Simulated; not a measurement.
# O4Na4Ti4, PBE +U: a self-consistent calculation at fixed positions

Program: an electronic-structure code (development build), plane waves with its own PAW datasets. The cell is a known structure type with other elements put in, at an estimated volume. It was generated, and needn't be a real material.

## Input

Lengths are in Å, energies in eV and positions fractional. Keys for the starting density, mixing and convergence are left out.

```yaml
crystal:
  lattice:
    - [0.0, 0.0, 4.71561621]
    - [4.47761209, -4.47761209, 2.3578081]
    - [4.47761209, 4.47761209, -2.3578081]
  atoms:
    - { symbol: O, position: [0.0, 0.2917, 0.2917] }
    - { symbol: O, position: [0.2917, 0.7083, 0.2917] }
    - { symbol: O, position: [0.0, 0.7083, 0.7083] }
    - { symbol: O, position: [0.7083, 0.2917, 0.7083] }
    - { symbol: Na, position: [0.1736, 0.3264, 0.6736] }
    - { symbol: Na, position: [0.5, 0.3264, 0.3264] }
    - { symbol: Na, position: [0.8264, 0.6736, 0.3264] }
    - { symbol: Na, position: [0.5, 0.6736, 0.6736] }
    - { symbol: Ti, position: [0.1483, 0.0, 0.2966] }
    - { symbol: Ti, position: [0.1483, 0.7034, 0.0] }
    - { symbol: Ti, position: [0.8517, 0.0, 0.7034] }
    - { symbol: Ti, position: [0.8517, 0.2966, 0.0] }
kpoints:
  mp_grid: { grid: [4, 3, 3], shift: [0.5, 0.5, 0.5] }
magnetization:
  spin_polarized: true
scf:
  occupations: { method: gaussian, width: 0.0361 }
hamiltonian:
  pseudopotentials: { kind: paw }
  xc: pbe
  hubbard:
    projectors: all-electron-ortho-atomic
    sites: [{ species: Ti, l: d, u_eff: 3.83 }]
basis:
  ecutwfc: 420
```

## Result

- Free energy: -18207.2321 eV per cell, -1517.2693 eV per atom (its zero depends on the PAW datasets)
- Energy extrapolated to zero smearing: -18207.2302 eV per cell
- Valence electrons: 108
- k-points at the start of the run: 18 (the crystal's symmetry wasn't imposed)
- Spin: collinear
- Total spin moment of the cell: about 0.1 μB

Electrons near each atom are the smooth valence density's integral over a sphere (radii in Å: O 0.95, Na 1.40, Ti 1.40). The spheres may overlap, only waves up to 11 Å⁻¹ are summed, and the values aren't ionic charges. The spin moments are the program's own, from other spheres that don't overlap.

| Atom | Electrons | Spin moment, μB |
|---|---|---|
| O 1 | 5.85 | 0.06 |
| O 2 | 5.85 | 0.00 |
| O 3 | 5.85 | -0.06 |
| O 4 | 5.85 | 0.00 |
| Na 5 | 8.45 | 0.00 |
| Na 6 | 8.45 | -0.01 |
| Na 7 | 8.45 | 0.00 |
| Na 8 | 8.45 | 0.01 |
| Ti 9 | 11.65 | -1.00 |
| Ti 10 | 11.66 | 1.00 |
| Ti 11 | 11.66 | 1.00 |
| Ti 12 | 11.65 | -1.00 |

Long-wave Fourier components of the smooth valence density, as its integral over the cell times exp(-iG·r), in electrons:

| h k l | d, Å | Re | Im |
|---|---|---|---|
| 0 0 1 | 6.332 | -5.99 | 0.00 |
| 0 1 0 | 6.332 | -5.99 | 0.00 |
| 0 1 1 | 4.478 | -2.89 | 0.00 |
| 0 1 -1 | 4.478 | -2.92 | 0.00 |
| 1 0 0 | 4.173 | 21.2 | 0.00 |
| 1 0 -1 | 4.173 | 21.1 | 0.00 |
| 1 1 0 | 4.173 | 21.1 | 0.00 |
| 1 1 -1 | 4.173 | 21.2 | 0.00 |
| 0 0 2 | 3.166 | -28.9 | 0.00 |
| 0 2 0 | 3.166 | -28.9 | 0.00 |
| 1 0 1 | 3.053 | -1.45 | 0.00 |
| 1 -1 0 | 3.053 | -1.45 | 0.00 |
| 1 1 1 | 3.053 | -1.45 | 0.00 |
| 1 -1 -1 | 3.053 | -1.45 | 0.00 |

This state isn't known to be the ground state.
